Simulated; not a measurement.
# Mo4S8Al, a composed functional: a self-consistent calculation at fixed positions

Program: an electronic-structure code (development build), plane waves with its own PAW datasets. The cell is strained, with displaced atoms. It was generated, and needn't be a real material.

## Input

Lengths are in Å, energies in eV and positions fractional. Keys for the starting density, mixing and convergence are left out.

```yaml
crystal:
  lattice:
    - [6.751718, -0.048004, 0.046261]
    - [3.295887, 5.848032, 0.052887]
    - [3.361761, 1.947018, 5.434008]
  atoms:
    - { symbol: Mo, position: [0.399055, 0.378559, 0.427737] }
    - { symbol: S, position: [0.639404, 0.658889, 0.655493] }
    - { symbol: S, position: [0.612852, 0.647353, 0.074839] }
    - { symbol: S, position: [0.100955, 0.67543, 0.60498] }
    - { symbol: S, position: [0.625463, 0.101937, 0.645324] }
    - { symbol: Al, position: [0.96791, 0.020186, 0.002452] }
    - { symbol: S, position: [0.133577, 0.139785, 0.60212] }
    - { symbol: S, position: [0.637097, 0.122395, 0.13807] }
    - { symbol: S, position: [0.149594, 0.562042, 0.169568] }
    - { symbol: S, position: [0.14142, 0.160001, 0.120929] }
    - { symbol: Mo, position: [0.413379, 0.38652, 0.815178] }
    - { symbol: Mo, position: [0.813233, 0.405171, 0.385458] }
    - { symbol: Mo, position: [0.36826, 0.853235, 0.390164] }
kpoints:
  mp_grid: { grid: [3, 3, 4], shift: [0.0, 0.0, 0.0] }
magnetization:
  spin_polarized: false
scf:
  occupations: { method: fermi_dirac }
  lower_state_search: "off"
hamiltonian:
  pseudopotentials: { kind: paw }
  xc: { exchange: { pbe: 0.82, rpw86: 0.18 }, correlation: pbesol }
basis:
  ecutwfc: 420
```

## Result

- Free energy: -27690.5029 eV per cell, -2130.0387 eV per atom (its zero depends on the PAW datasets)
- Energy extrapolated to zero smearing: -27690.4100 eV per cell
- Valence electrons: 107
- k-points at the start of the run: 19
- Spin: not polarised

Electrons near each atom are the smooth valence density's integral over a sphere (radii in Å: Mo 1.40, S 1.32, Al 1.40). The spheres may overlap, only waves up to 11 Å⁻¹ are summed, and the values aren't ionic charges.

| Atom | Electrons |
|---|---|
| Mo 1 | 13.23 |
| S 2 | 5.37 |
| S 3 | 5.46 |
| S 4 | 5.74 |
| S 5 | 5.92 |
| Al 6 | 3.03 |
| S 7 | 5.69 |
| S 8 | 5.78 |
| S 9 | 5.55 |
| S 10 | 5.66 |
| Mo 11 | 13.04 |
| Mo 12 | 12.89 |
| Mo 13 | 13.06 |

Long-wave Fourier components of the smooth valence density, as its integral over the cell times exp(-iG·r), in electrons:

| h k l | d, Å | Re | Im |
|---|---|---|---|
| 1 0 0 | 5.541 | -21.0 | -10.4 |
| 0 1 0 | 5.506 | -17.1 | -12.9 |
| 1 1 1 | 5.482 | -19.8 | 8.88 |
| 0 0 1 | 5.401 | -21.4 | -9.06 |
| 1 0 1 | 4.782 | 5.62 | -0.29 |
| 0 1 1 | 4.772 | 6.59 | -0.30 |
| 1 1 0 | 4.690 | 6.57 | 0.08 |
| 1 -1 0 | 3.417 | 2.60 | -3.68 |
| 2 1 1 | 3.375 | 4.06 | 4.35 |
| 1 2 1 | 3.356 | 3.17 | 2.41 |
| 1 1 2 | 3.340 | 5.42 | 2.18 |
| 1 0 -1 | 3.334 | 2.95 | 6.03 |
| 0 1 -1 | 3.322 | 2.03 | 0.68 |
| 2 0 1 | 2.907 | 8.75 | -6.08 |

This state isn't known to be the ground state.
